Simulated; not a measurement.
# N4S4Sr2C4, r2SCAN: a self-consistent calculation at fixed positions

Program: an electronic-structure code (development build), plane waves with its own PAW datasets. The cell is disordered. It was generated, and needn't be a real material.

## Input

Lengths are in Å, energies in eV and positions fractional. Keys for the starting density, mixing and convergence are left out.

```yaml
crystal:
  lattice:
    - [7.184313, -0.252978, 0.151118]
    - [0.430011, 5.677466, 0.783148]
    - [0.791497, 0.42028, 6.821116]
  atoms:
    - { symbol: "N", position: [0.782074, 0.078589, 0.99231] }
    - { symbol: "N", position: [0.282277, 0.814931, 0.93104] }
    - { symbol: "N", position: [0.646457, 0.077104, 0.449024] }
    - { symbol: "N", position: [0.316511, 0.864079, 0.608994] }
    - { symbol: S, position: [0.199099, 0.241162, 0.680744] }
    - { symbol: S, position: [0.530768, 0.095619, 0.79238] }
    - { symbol: S, position: [0.716699, 0.470551, 0.492769] }
    - { symbol: S, position: [0.278759, 0.315859, 0.031211] }
    - { symbol: Sr, position: [0.898583, 0.599645, 0.876592] }
    - { symbol: Sr, position: [0.033063, 0.878143, 0.312576] }
    - { symbol: C, position: [0.36239, 0.17015, 0.36597] }
    - { symbol: C, position: [0.437715, 0.518319, 0.717903] }
    - { symbol: C, position: [0.878118, 0.125457, 0.665324] }
    - { symbol: C, position: [0.592969, 0.387902, 0.20212] }
kpoints:
  mp_grid: { grid: [3, 3, 3], shift: [0.5, 0.0, 0.5] }
magnetization:
  spin_polarized: false
scf:
  occupations: { method: fermi_dirac }
  lower_state_search: "off"
hamiltonian:
  pseudopotentials: { kind: paw }
  xc: r2scan
basis:
  ecutwfc: 500
```

## Result

- Free energy: -13245.6084 eV per cell, -946.1149 eV per atom (its zero depends on the PAW datasets)
- Energy extrapolated to zero smearing: -13245.4525 eV per cell
- Valence electrons: 80
- k-points at the start of the run: 14
- Spin: not polarised

Electrons near each atom are the smooth valence density's integral over a sphere (radii in Å: N 1.02, S 1.32, Sr 1.40, C 1.06). The spheres may overlap, only waves up to 11 Å⁻¹ are summed, and the values aren't ionic charges.

| Atom | Electrons |
|---|---|
| N 1 | 4.29 |
| N 2 | 4.24 |
| N 3 | 4.25 |
| N 4 | 4.27 |
| S 5 | 5.01 |
| S 6 | 4.84 |
| S 7 | 5.03 |
| S 8 | 5.04 |
| Sr 9 | 7.90 |
| Sr 10 | 7.89 |
| C 11 | 3.05 |
| C 12 | 3.02 |
| C 13 | 3.08 |
| C 14 | 2.98 |

Long-wave Fourier components of the smooth valence density, as the integral over the cell of the density times exp(-iG·r), in electrons:

| h k l | d, Å | Re | Im |
|---|---|---|---|
| 1 0 0 | 7.125 | -1.53 | -0.90 |
| 0 0 1 | 6.680 | -1.05 | 10.5 |
| 0 1 0 | 5.626 | 7.72 | -6.74 |
| 1 0 1 | 5.217 | 6.16 | -4.03 |
| 0 1 1 | 4.803 | -4.82 | -0.62 |
| 1 0 -1 | 4.590 | 1.27 | 0.67 |
| 1 1 0 | 4.450 | 3.85 | 5.98 |
| 1 -1 0 | 4.381 | -2.32 | -12.3 |
| 1 1 1 | 4.193 | 1.89 | -1.62 |
| 0 1 -1 | 3.932 | -4.44 | 4.61 |
| 1 -1 -1 | 3.801 | 5.82 | 9.94 |
| 2 0 0 | 3.562 | -7.03 | 6.37 |
| 1 -1 1 | 3.540 | -7.04 | -3.64 |
| 1 1 -1 | 3.353 | -8.84 | 9.33 |

This state isn't known to be the ground state.
